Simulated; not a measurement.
# ICs2F6Sb, LDA: a self-consistent calculation at fixed positions

Program: an electronic-structure code (development build), plane waves with its own PAW datasets. The cell is a known structure type with other elements put in, at an estimated volume, with no exact symmetry. It was generated, and needn't be a real material.

## Input

Lengths are in Å, energies in eV and positions fractional. Keys for the starting density, mixing and convergence are left out.

```yaml
crystal:
  lattice:
    - [0.01805839, 4.90935181, 4.93422098]
    - [4.98117797, 0.01895172, 4.93332765]
    - [4.99791376, 4.92519427, 0.00221594]
  atoms:
    - { symbol: I, position: [0.499449, 0.505279, 0.494923] }
    - { symbol: Cs, position: [0.254061, 0.269013, 0.239843] }
    - { symbol: Cs, position: [0.723227, 0.761616, 0.753789] }
    - { symbol: F, position: [0.768035, 0.24147, 0.214503] }
    - { symbol: F, position: [0.248122, 0.781773, 0.22187] }
    - { symbol: F, position: [0.228933, 0.766435, 0.767451] }
    - { symbol: F, position: [0.772578, 0.254711, 0.743521] }
    - { symbol: F, position: [0.246412, 0.22868, 0.763599] }
    - { symbol: F, position: [0.771424, 0.780313, 0.220562] }
    - { symbol: Sb, position: [0.993714, 0.0074, 0.989979] }
kpoints:
  mp_grid: { grid: [3, 3, 3], shift: [0.0, 0.0, 0.5] }
magnetization:
  spin_polarized: false
scf:
  occupations: { method: fermi_dirac, width: 0.0362 }
  lower_state_search: "off"
hamiltonian:
  pseudopotentials: { kind: paw }
  xc: lda
basis:
  ecutwfc: 420
```

## Result

- Free energy: -29466.6209 eV per cell, -2946.6621 eV per atom (its zero depends on the PAW datasets)
- Energy extrapolated to zero smearing: -29466.6078 eV per cell
- Valence electrons: 92
- k-points at the start of the run: 14
- Spin: not polarised

Electrons near each atom are the smooth valence density's integral over a sphere (radii in Å: I 1.40, Cs 1.40, F 0.96, Sb 1.40). The spheres may overlap, only waves up to 11 Å⁻¹ are summed, and the values aren't ionic charges.

| Atom | Electrons |
|---|---|
| I 1 | 14.84 |
| Cs 2 | 6.65 |
| Cs 3 | 6.65 |
| F 4 | 6.59 |
| F 5 | 6.58 |
| F 6 | 6.59 |
| F 7 | 6.59 |
| F 8 | 6.59 |
| F 9 | 6.60 |
| Sb 10 | 12.71 |

Long-wave Fourier components of the smooth valence density, as its integral over the cell times exp(-iG·r), in electrons:

| h k l | d, Å | Re | Im |
|---|---|---|---|
| 1 1 1 | 5.719 | 2.69 | 0.56 |
| 0 0 1 | 5.716 | 3.37 | 0.64 |
| 1 0 0 | 5.692 | 0.39 | 0.20 |
| 0 1 0 | 5.690 | 1.95 | -0.28 |
| 0 1 1 | 4.980 | 27.2 | 0.86 |
| 1 1 0 | 4.933 | 27.1 | -1.69 |
| 1 0 1 | 4.908 | 26.9 | 0.83 |
| 1 1 2 | 3.508 | 17.6 | 0.29 |
| 1 2 1 | 3.505 | 17.4 | -2.72 |
| 1 0 -1 | 3.504 | 17.6 | -0.47 |
| 1 -1 0 | 3.483 | 17.1 | 1.22 |
| 2 1 1 | 3.480 | 17.2 | 4.71 |
| 0 1 -1 | 3.478 | 17.7 | -0.20 |
| 1 2 2 | 3.003 | -3.64 | 0.30 |

This state isn't known to be the ground state.
